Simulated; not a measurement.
# Ca2Cl2F3, PBE: a self-consistent calculation at fixed positions

Program: an electronic-structure code (development build), plane waves with its own PAW datasets. The cell is a crystal's, with a point defect. It was generated, and needn't be a real material.

## Input

Lengths are in Å, energies in eV and positions fractional. Keys for the starting density, mixing and convergence are left out.

```yaml
crystal:
  lattice:
    - [4.067526, 0.002595, -0.000299]
    - [0.002595, 4.070606, 0.001931]
    - [-0.000523, 0.00338, 7.130384]
  atoms:
    - { symbol: Ca, position: [0.230368, 0.249969, 0.197125] }
    - { symbol: Ca, position: [0.773896, 0.762547, 0.804186] }
    - { symbol: Cl, position: [0.236195, 0.256746, 0.652783] }
    - { symbol: Cl, position: [0.753324, 0.74119, 0.349915] }
    - { symbol: F, position: [0.732242, 0.237214, 0.009649] }
    - { symbol: F, position: [0.286214, 0.7483, 0.996523] }
    - { symbol: F, position: [0.180522, 0.802743, 0.503938] }
kpoints:
  mp_grid: { grid: [5, 5, 3], shift: [0.5, 0.5, 0.5] }
magnetization:
  spin_polarized: false
scf:
  occupations: { method: fermi_dirac }
  lower_state_search: "off"
hamiltonian:
  pseudopotentials: { kind: paw }
  xc: pbe
basis:
  ecutwfc: 420
```

## Result

- Free energy: -8226.6254 eV per cell, -1175.2322 eV per atom (its zero depends on the PAW datasets)
- Energy extrapolated to zero smearing: -8226.5600 eV per cell
- Valence electrons: 55
- k-points at the start of the run: 38
- Spin: not polarised

Electrons near each atom are the smooth valence density's integral over a sphere (radii in Å: Ca 1.40, Cl 1.28, F 0.96). The spheres may overlap, only waves up to 11 Å⁻¹ are summed, and the values aren't ionic charges.

| Atom | Electrons |
|---|---|
| Ca 1 | 8.30 |
| Ca 2 | 8.30 |
| Cl 3 | 6.22 |
| Cl 4 | 6.22 |
| F 5 | 6.70 |
| F 6 | 6.70 |
| F 7 | 6.64 |

Long-wave Fourier components of the smooth valence density, as its integral over the cell times exp(-iG·r), in electrons:

| h k l | d, Å | Re | Im |
|---|---|---|---|
| 0 0 1 | 7.130 | 5.29 | -0.04 |
| 0 1 0 | 4.071 | 2.47 | 5.76 |
| 1 0 0 | 4.067 | 2.86 | -5.44 |
| 0 0 2 | 3.565 | 5.03 | -0.64 |
| 0 1 1 | 3.537 | -6.50 | -4.97 |
| 0 1 -1 | 3.534 | 4.41 | -6.02 |
| 1 0 -1 | 3.533 | -0.05 | 4.90 |
| 1 0 1 | 3.533 | -8.25 | 5.85 |
| 1 1 0 | 2.879 | -1.34 | 0.72 |
| 1 -1 0 | 2.875 | 2.84 | -2.09 |
| 0 1 2 | 2.683 | -10.7 | 5.12 |
| 1 0 -2 | 2.681 | 10.3 | -4.14 |
| 1 0 2 | 2.681 | -12.0 | -4.61 |
| 0 1 -2 | 2.681 | 14.2 | 4.88 |

This state isn't known to be the ground state.
